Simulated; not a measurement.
# Ti4Si8Ir4, r2SCAN +U: a self-consistent calculation at fixed positions

Program: an electronic-structure code (development build), plane waves with its own PAW datasets. The cell is a known structure type with other elements put in, then strained and with its atoms displaced. It was generated, and needn't be a real material.

## Input

Lengths are in Å, energies in eV and positions fractional. Keys for the starting density, mixing and convergence are left out.

```yaml
crystal:
  lattice:
    - [6.090626, -0.03404, -0.098403]
    - [-0.021776, 4.019408, 0.007301]
    - [-0.14884, 0.017262, 9.373614]
  atoms:
    - { symbol: Ti, position: [0.241125, 0.249726, 0.313043] }
    - { symbol: Ti, position: [0.212976, 0.742946, 0.809892] }
    - { symbol: Ti, position: [0.715756, 0.216682, 0.186492] }
    - { symbol: Ti, position: [0.764175, 0.706088, 0.676355] }
    - { symbol: Si, position: [0.267469, 0.269792, 0.047954] }
    - { symbol: Si, position: [0.253808, 0.687551, 0.522886] }
    - { symbol: Si, position: [0.75756, 0.345173, 0.451812] }
    - { symbol: Si, position: [0.773067, 0.677992, 0.935989] }
    - { symbol: Ir, position: [0.582236, 0.230485, 0.871687] }
    - { symbol: Ir, position: [0.916963, 0.764933, 0.362145] }
    - { symbol: Ir, position: [0.123156, 0.246771, 0.617101] }
    - { symbol: Ir, position: [0.440589, 0.782499, 0.110959] }
    - { symbol: Si, position: [0.955757, 0.27108, 0.840117] }
    - { symbol: Si, position: [0.50046, 0.684781, 0.362369] }
    - { symbol: Si, position: [0.473235, 0.313943, 0.652246] }
    - { symbol: Si, position: [0.05561, 0.726761, 0.143427] }
kpoints:
  mp_grid: { grid: [3, 5, 2], shift: [0.5, 0.5, 0.5] }
magnetization:
  spin_polarized: false
scf:
  occupations: { method: fermi_dirac }
  lower_state_search: "off"
hamiltonian:
  pseudopotentials: { kind: paw }
  xc: r2scan
  hubbard:
    projectors: all-electron-ortho-atomic
    sites: [{ species: Ti, l: d, u_eff: 2.31 }]
basis:
  ecutwfc: 500
```

## Result

- Free energy: -62920.7999 eV per cell, -3932.5500 eV per atom (its zero depends on the PAW datasets)
- Energy extrapolated to zero smearing: -62920.6791 eV per cell
- Valence electrons: 148
- k-points at the start of the run: 15
- Spin: not polarised

Electrons near each atom are the smooth valence density's integral over a sphere (radii in Å: Ti 1.40, Si 1.40, Ir 1.40). The spheres may overlap, only waves up to 11 Å⁻¹ are summed, and the values aren't ionic charges.

| Atom | Electrons |
|---|---|
| Ti 1 | 11.05 |
| Ti 2 | 10.90 |
| Ti 3 | 10.91 |
| Ti 4 | 11.07 |
| Si 5 | 4.02 |
| Si 6 | 4.45 |
| Si 7 | 4.24 |
| Si 8 | 4.15 |
| Ir 9 | 16.62 |
| Ir 10 | 16.58 |
| Ir 11 | 16.70 |
| Ir 12 | 16.53 |
| Si 13 | 4.20 |
| Si 14 | 4.13 |
| Si 15 | 4.56 |
| Si 16 | 3.97 |

Eigenvalues of the Hubbard occupation matrices (for one spin):

- Ti 1 3d: 0.16 0.24 0.25 0.39 0.44
- Ti 2 3d: 0.17 0.21 0.28 0.34 0.44
- Ti 3 3d: 0.13 0.17 0.31 0.35 0.46
- Ti 4 3d: 0.14 0.23 0.27 0.36 0.49

Long-wave Fourier components of the smooth valence density, as its integral over the cell times exp(-iG·r), in electrons:

| h k l | d, Å | Re | Im |
|---|---|---|---|
| 0 0 1 | 9.370 | -0.25 | -0.18 |
| 1 0 0 | 6.088 | -1.63 | -1.75 |
| 1 0 -1 | 5.181 | -30.3 | 1.70 |
| 1 0 1 | 5.032 | -26.2 | 4.96 |
| 0 0 2 | 4.685 | -20.0 | 0.02 |
| 0 1 0 | 4.019 | -0.83 | -0.38 |
| 1 0 -2 | 3.772 | 1.93 | -7.13 |
| 0 1 1 | 3.698 | 11.1 | -4.34 |
| 0 1 -1 | 3.689 | -1.29 | 6.38 |
| 1 0 2 | 3.657 | -8.54 | 2.68 |
| 1 -1 0 | 3.371 | 1.58 | -5.77 |
| 1 1 0 | 3.337 | -5.90 | 4.40 |
| 1 -1 -1 | 3.193 | -31.6 | 1.37 |
| 1 1 -1 | 3.159 | 18.4 | 0.79 |

This state isn't known to be the ground state.
